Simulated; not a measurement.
# Tl, PBE: a self-consistent calculation at fixed positions

Program: an electronic-structure code (development build), plane waves with its own PAW datasets. The system is an isolated atom, molecule or cluster in a periodic box.

## Input

Lengths are in Å, energies in eV and positions fractional. Keys for the starting density, mixing and convergence are left out.

```yaml
crystal:
  lattice:
    - [9.129786, 0.0, 0.0]
    - [0.0, 10.945571, 0.0]
    - [0.0, 0.0, 8.538286]
  atoms:
    - { symbol: Tl, position: [0.552299, 0.833851, 0.913657] }
kpoints:
  mp_grid: { grid: [1, 1, 1], shift: [0.0, 0.0, 0.0] }
magnetization:
  spin_polarized: false
scf:
  occupations: { method: fermi_dirac }
  lower_state_search: "off"
hamiltonian:
  pseudopotentials: { kind: paw }
  xc: pbe
basis:
  ecutwfc: 420
```

## Result

- Free energy: -11442.1742 eV per cell, -11442.1742 eV per atom (its zero depends on the PAW datasets)
- Energy extrapolated to zero smearing: -11442.0400 eV per cell
- Valence electrons: 13
- k-points at the start of the run: 1
- Spin: not polarised

Electrons near each atom are the smooth valence density's integral over a sphere (radii in Å: Tl 1.40). The spheres may overlap, only waves up to 11 Å⁻¹ are summed, and the values aren't ionic charges.

| Atom | Electrons |
|---|---|
| Tl 1 | 11.14 |

Long-wave Fourier components of the smooth valence density, as its integral over the cell times exp(-iG·r), in electrons:

| h k l | d, Å | Re | Im |
|---|---|---|---|
| 0 1 0 | 10.946 | 6.14 | 10.6 |
| 1 0 0 | 9.130 | -11.3 | 3.85 |
| 0 0 1 | 8.538 | 10.1 | 6.10 |
| 1 1 0 | 7.011 | -8.52 | -7.40 |
| 1 -1 0 | 7.011 | -2.22 | 11.1 |
| 0 1 1 | 6.732 | -0.17 | 11.2 |
| 0 1 -1 | 6.732 | 9.80 | 5.37 |
| 1 0 1 | 6.236 | -10.7 | -2.32 |
| 1 0 -1 | 6.236 | -7.04 | 8.37 |
| 0 2 0 | 5.473 | -5.12 | 9.01 |
| 1 1 1 | 5.418 | -3.20 | -9.87 |
| 1 1 -1 | 5.418 | -10.2 | -1.79 |
| 1 -1 1 | 5.418 | -7.00 | 7.66 |
| 1 -1 -1 | 5.418 | 3.50 | 9.77 |

This state isn't known to be the ground state.
